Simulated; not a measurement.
# Pd5I2Al, r2SCAN0: a self-consistent calculation at fixed positions

Program: an electronic-structure code (development build), plane waves with its own PAW datasets. The cell is strained, with displaced atoms. It was generated, and needn't be a real material.

## Input

Lengths are in Å, energies in eV and positions fractional. Keys for the starting density, mixing and convergence are left out.

```yaml
crystal:
  lattice:
    - [-0.063084, 4.110075, -0.007826]
    - [3.914694, -0.063084, -0.006434]
    - [1.941334, 2.042384, -9.941058]
  atoms:
    - { symbol: Pd, position: [0.005062, 0.007932, 0.993568] }
    - { symbol: I, position: [0.186432, 0.205881, 0.636495] }
    - { symbol: I, position: [0.815275, 0.815134, 0.362511] }
    - { symbol: Pd, position: [0.59641, 0.09514, 0.821335] }
    - { symbol: Pd, position: [0.07458, 0.589141, 0.830604] }
    - { symbol: Pd, position: [0.403071, 0.90673, 0.176652] }
    - { symbol: Pd, position: [0.909091, 0.406776, 0.183433] }
    - { symbol: Al, position: [0.511126, 0.524395, 0.993405] }
kpoints:
  mp_grid: { grid: [3, 3, 1], shift: [0, 0, 0] }
magnetization:
  spin_polarized: false
scf:
  occupations: { method: fermi_dirac }
hamiltonian:
  pseudopotentials: { kind: paw }
  xc: r2scan0
basis:
  ecutwfc: 500
```

## Result

The hybrid ran on the mesh above. Its free energy and density were then corrected to a 5×5×2 mesh, by adding the change that an r2SCAN run showed between the two meshes.

- Free energy: -50523.4373 eV per cell, -6315.4297 eV per atom (its zero depends on the PAW datasets)
- Valence electrons: 127
- k-points at the start of the run: 5
- Spin: not polarised

Electrons near each atom are the smooth valence density's integral over a sphere (radii in Å: Pd 1.40, I 1.40, Al 1.40). The spheres may overlap, only waves up to 11 Å⁻¹ are summed, and the values aren't ionic charges.

| Atom | Electrons |
|---|---|
| Pd 1 | 17.57 |
| I 2 | 15.14 |
| I 3 | 15.15 |
| Pd 4 | 17.49 |
| Pd 5 | 17.57 |
| Pd 6 | 17.43 |
| Pd 7 | 17.47 |
| Al 8 | 2.19 |

Long-wave Fourier components of the smooth valence density, as its integral over the cell times exp(-iG·r), in electrons:

| h k l | d, Å | Re | Im |
|---|---|---|---|
| 0 0 1 | 9.934 | 29.4 | 0.15 |
| 0 0 2 | 4.967 | -24.3 | 2.69 |
| 1 0 1 | 4.027 | 22.5 | 0.14 |
| 1 0 0 | 4.020 | 23.8 | 0.78 |
| 0 1 1 | 3.842 | 24.7 | 0.00 |
| 0 1 0 | 3.837 | 20.4 | -1.46 |
| 1 0 2 | 3.497 | -11.6 | 0.74 |
| 1 0 -1 | 3.485 | -6.93 | -0.81 |
| 0 1 2 | 3.374 | -9.54 | 1.60 |
| 0 1 -1 | 3.364 | -9.24 | 0.63 |
| 0 0 3 | 3.311 | -17.5 | 4.64 |
| 1 -1 0 | 2.879 | -14.2 | 0.38 |
| 1 0 3 | 2.862 | 26.3 | 3.19 |
| 1 0 -2 | 2.851 | 28.2 | -4.49 |

This state isn't known to be the ground state.
